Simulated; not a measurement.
# F6MnSn, r2SCAN +U: a self-consistent calculation at fixed positions

Program: an electronic-structure code (development build), plane waves with its own PAW datasets. The cell is a known structure type with other elements put in, then strained and with its atoms displaced. It was generated, and needn't be a real material.

## Input

Lengths are in Å, energies in eV and positions fractional. Keys for the starting density, mixing and convergence are left out.

```yaml
crystal:
  lattice:
    - [5.080678, -0.030001, -0.083487]
    - [-2.56632, 4.432806, 0.010512]
    - [-0.057667, -2.977592, 4.585039]
  atoms:
    - { symbol: F, position: [0.346403, 0.165503, 0.235736] }
    - { symbol: F, position: [0.979987, 0.382796, 0.258764] }
    - { symbol: F, position: [0.824521, 0.816932, 0.261508] }
    - { symbol: F, position: [0.597829, 0.779313, 0.742736] }
    - { symbol: F, position: [0.966975, 0.544458, 0.777641] }
    - { symbol: F, position: [0.177106, 0.142978, 0.706422] }
    - { symbol: Mn, position: [0.510862, 0.068768, 0.543599] }
    - { symbol: Sn, position: [0.94136, 0.984965, 0.969339] }
kpoints:
  mp_grid: { grid: [4, 5, 4], shift: [0.5, 0.5, 0.0] }
magnetization:
  spin_polarized: true
scf:
  occupations: { method: fermi_dirac }
hamiltonian:
  pseudopotentials: { kind: paw }
  xc: r2scan
  hubbard:
    projectors: all-electron-ortho-atomic
    sites: [{ species: Mn, l: d, u_eff: 6.3 }]
basis:
  ecutwfc: 500
```

## Result

- Free energy: -14800.6644 eV per cell, -1850.0831 eV per atom (its zero depends on the PAW datasets)
- Energy extrapolated to zero smearing: -14800.6644 eV per cell
- Valence electrons: 71
- k-points at the start of the run: 40
- Spin: collinear
- Total spin moment of the cell: about 5.0 μB

Electrons near each atom are the smooth valence density's integral over a sphere (radii in Å: F 0.96, Mn 1.40, Sn 1.40). The spheres may overlap, only waves up to 11 Å⁻¹ are summed, and the values aren't ionic charges. The spin moments are the program's own, from other spheres that don't overlap.

| Atom | Electrons | Spin moment, μB |
|---|---|---|
| F 1 | 6.78 | 0.01 |
| F 2 | 6.83 | 0.00 |
| F 3 | 6.73 | 0.00 |
| F 4 | 7.05 | 0.01 |
| F 5 | 6.76 | 0.02 |
| F 6 | 6.76 | 0.01 |
| Mn 7 | 13.67 | 4.24 |
| Sn 8 | 14.12 | 0.00 |

Eigenvalues of the Hubbard occupation matrices (spin up; spin down):

- Mn 7 3d: 0.99 1.00 1.00 1.00 1.00; 0.01 0.01 0.01 0.04 0.04

Long-wave Fourier components of the smooth valence density, as its integral over the cell times exp(-iG·r), in electrons:

| h k l | d, Å | Re | Im |
|---|---|---|---|
| 0 0 1 | 4.562 | -2.73 | 4.81 |
| 1 -1 0 | 4.238 | 5.55 | -2.60 |
| 0 1 -1 | 4.222 | 3.35 | 3.75 |
| 1 0 0 | 4.129 | 6.73 | 4.87 |
| 1 0 -1 | 3.750 | 18.1 | 6.40 |
| 0 1 0 | 3.687 | 19.5 | -4.77 |
| 1 -1 1 | 3.680 | 13.1 | 3.31 |
| 1 -1 -1 | 2.736 | 16.3 | 6.07 |
| 0 1 -2 | 2.724 | 20.1 | 3.28 |
| 1 0 1 | 2.651 | 16.3 | -0.35 |
| 1 -2 1 | 2.561 | -0.98 | 11.9 |
| 2 -1 0 | 2.539 | 0.62 | 3.89 |
| 1 1 -1 | 2.534 | 7.74 | 0.40 |
| 1 0 -2 | 2.359 | -4.11 | -7.26 |

This state isn't known to be the ground state.
